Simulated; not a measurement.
# Si2V6, PBE: a self-consistent calculation at fixed positions

Program: an electronic-structure code (development build), plane waves with its own PAW datasets. The cell is disordered. It was generated, and needn't be a real material.

## Input

Lengths are in Å, energies in eV and positions fractional. Keys for the starting density, mixing and convergence are left out.

```yaml
crystal:
  lattice:
    - [4.096193, 0.47015, 0.073811]
    - [-0.244473, 5.124608, -0.131765]
    - [-0.222045, 0.226651, 5.413933]
  atoms:
    - { symbol: Si, position: [0.775556, 0.404789, 0.079588] }
    - { symbol: Si, position: [0.828903, 0.746348, 0.273183] }
    - { symbol: V, position: [0.707798, 0.906499, 0.83358] }
    - { symbol: V, position: [0.234425, 0.654457, 0.993615] }
    - { symbol: V, position: [0.856429, 0.155273, 0.440179] }
    - { symbol: V, position: [0.261075, 0.139255, 0.08923] }
    - { symbol: V, position: [0.349812, 0.32566, 0.656875] }
    - { symbol: V, position: [0.33322, 0.808563, 0.465648] }
kpoints:
  mp_grid: { grid: [5, 4, 4], shift: [0.0, 0.5, 0.0] }
magnetization:
  spin_polarized: false
scf:
  occupations: { method: fermi_dirac }
  lower_state_search: "off"
hamiltonian:
  pseudopotentials: { kind: paw }
  xc: pbe
basis:
  ecutwfc: 420
```

## Result

- Free energy: -18742.0980 eV per cell, -2342.7622 eV per atom (its zero depends on the PAW datasets)
- Energy extrapolated to zero smearing: -18741.9139 eV per cell
- Valence electrons: 86
- k-points at the start of the run: 40
- Spin: not polarised

Electrons near each atom are the smooth valence density's integral over a sphere (radii in Å: Si 1.40, V 1.40). The spheres may overlap, only waves up to 11 Å⁻¹ are summed, and the values aren't ionic charges.

| Atom | Electrons |
|---|---|
| Si 1 | 4.09 |
| Si 2 | 4.26 |
| V 3 | 12.36 |
| V 4 | 12.72 |
| V 5 | 12.65 |
| V 6 | 12.54 |
| V 7 | 12.25 |
| V 8 | 12.54 |

Long-wave Fourier components of the smooth valence density, as its integral over the cell times exp(-iG·r), in electrons:

| h k l | d, Å | Re | Im |
|---|---|---|---|
| 0 0 1 | 5.421 | 0.79 | 2.94 |
| 0 1 0 | 5.120 | 12.9 | -0.70 |
| 1 0 0 | 4.114 | -5.70 | -15.5 |
| 0 1 1 | 3.759 | -5.03 | 4.35 |
| 0 1 -1 | 3.687 | -2.14 | 8.74 |
| 1 1 0 | 3.316 | 2.69 | 6.10 |
| 1 0 -1 | 3.308 | 4.34 | 1.84 |
| 1 0 1 | 3.247 | -1.62 | -14.0 |
| 1 -1 0 | 3.108 | -1.05 | 13.0 |
| 1 1 -1 | 2.833 | 2.45 | 13.6 |
| 1 1 1 | 2.825 | -27.0 | -2.22 |
| 1 -1 -1 | 2.727 | 10.1 | -12.3 |
| 0 0 2 | 2.711 | 16.5 | 1.35 |
| 1 -1 1 | 2.666 | -1.99 | 2.29 |

This state isn't known to be the ground state.
